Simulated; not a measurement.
# BaF8B2, r2SCAN: a self-consistent calculation at fixed positions

Program: an electronic-structure code (development build), plane waves with its own PAW datasets. The cell is a known structure type with other elements put in, at an estimated volume, with no exact symmetry. It was generated, and needn't be a real material.

## Input

Lengths are in Å, energies in eV and positions fractional. Keys for the starting density, mixing and convergence are left out.

```yaml
crystal:
  lattice:
    - [0.05484976, 5.06740885, -0.05536958]
    - [6.09281824, -2.46525643, 0.11074216]
    - [1.67562436, 0.06821708, -4.43954204]
  atoms:
    - { symbol: Ba, position: [0.004218, 0.999887, 0.002662] }
    - { symbol: F, position: [0.599932, 0.199343, 0.075279] }
    - { symbol: F, position: [0.400579, 0.798097, 0.929896] }
    - { symbol: F, position: [0.767551, 0.541104, 0.148755] }
    - { symbol: F, position: [0.230562, 0.460816, 0.846035] }
    - { symbol: F, position: [0.389782, 0.23282, 0.470977] }
    - { symbol: F, position: [0.15523, 0.768105, 0.533393] }
    - { symbol: F, position: [0.614141, 0.773018, 0.532844] }
    - { symbol: F, position: [0.8466, 0.233118, 0.463052] }
    - { symbol: B, position: [0.652153, 0.304639, 0.292774] }
    - { symbol: B, position: [0.348674, 0.690595, 0.703428] }
kpoints:
  mp_grid: { grid: [4, 3, 4], shift: [0.0, 0.5, 0.5] }
magnetization:
  spin_polarized: false
scf:
  occupations: { method: fermi_dirac }
  lower_state_search: "off"
hamiltonian:
  pseudopotentials: { kind: paw }
  xc: r2scan
basis:
  ecutwfc: 500
```

## Result

- Free energy: -12770.7907 eV per cell, -1160.9810 eV per atom (its zero depends on the PAW datasets)
- Energy extrapolated to zero smearing: -12770.7907 eV per cell
- Valence electrons: 72
- k-points at the start of the run: 24
- Spin: not polarised

Electrons near each atom are the smooth valence density's integral over a sphere (radii in Å: Ba 1.40, F 0.96, B 1.15). The spheres may overlap, only waves up to 11 Å⁻¹ are summed, and the values aren't ionic charges.

| Atom | Electrons |
|---|---|
| Ba 1 | 7.27 |
| F 2 | 6.88 |
| F 3 | 6.86 |
| F 4 | 6.89 |
| F 5 | 6.91 |
| F 6 | 6.88 |
| F 7 | 6.85 |
| F 8 | 6.89 |
| F 9 | 6.86 |
| B 10 | 6.23 |
| B 11 | 6.23 |

Long-wave Fourier components of the smooth valence density, as its integral over the cell times exp(-iG·r), in electrons:

| h k l | d, Å | Re | Im |
|---|---|---|---|
| 0 1 0 | 5.755 | -0.23 | 0.07 |
| 1 0 0 | 4.659 | -7.53 | -0.05 |
| 1 -1 0 | 4.614 | -7.38 | 0.04 |
| 0 0 1 | 4.461 | -1.31 | -0.17 |
| 0 1 1 | 4.305 | -11.5 | -0.07 |
| 1 0 1 | 3.511 | 14.6 | -0.05 |
| 1 -1 -1 | 3.411 | 14.1 | -0.35 |
| 1 1 0 | 3.078 | 6.69 | 0.10 |
| 0 1 -1 | 3.058 | 6.88 | 0.43 |
| 1 -2 0 | 3.039 | 6.72 | -0.06 |
| 1 -1 1 | 3.036 | -14.7 | 0.05 |
| 1 0 -1 | 2.994 | -15.3 | 0.05 |
| 1 1 1 | 2.960 | -0.77 | -0.81 |
| 0 2 1 | 2.911 | 15.0 | -0.41 |

This state isn't known to be the ground state.
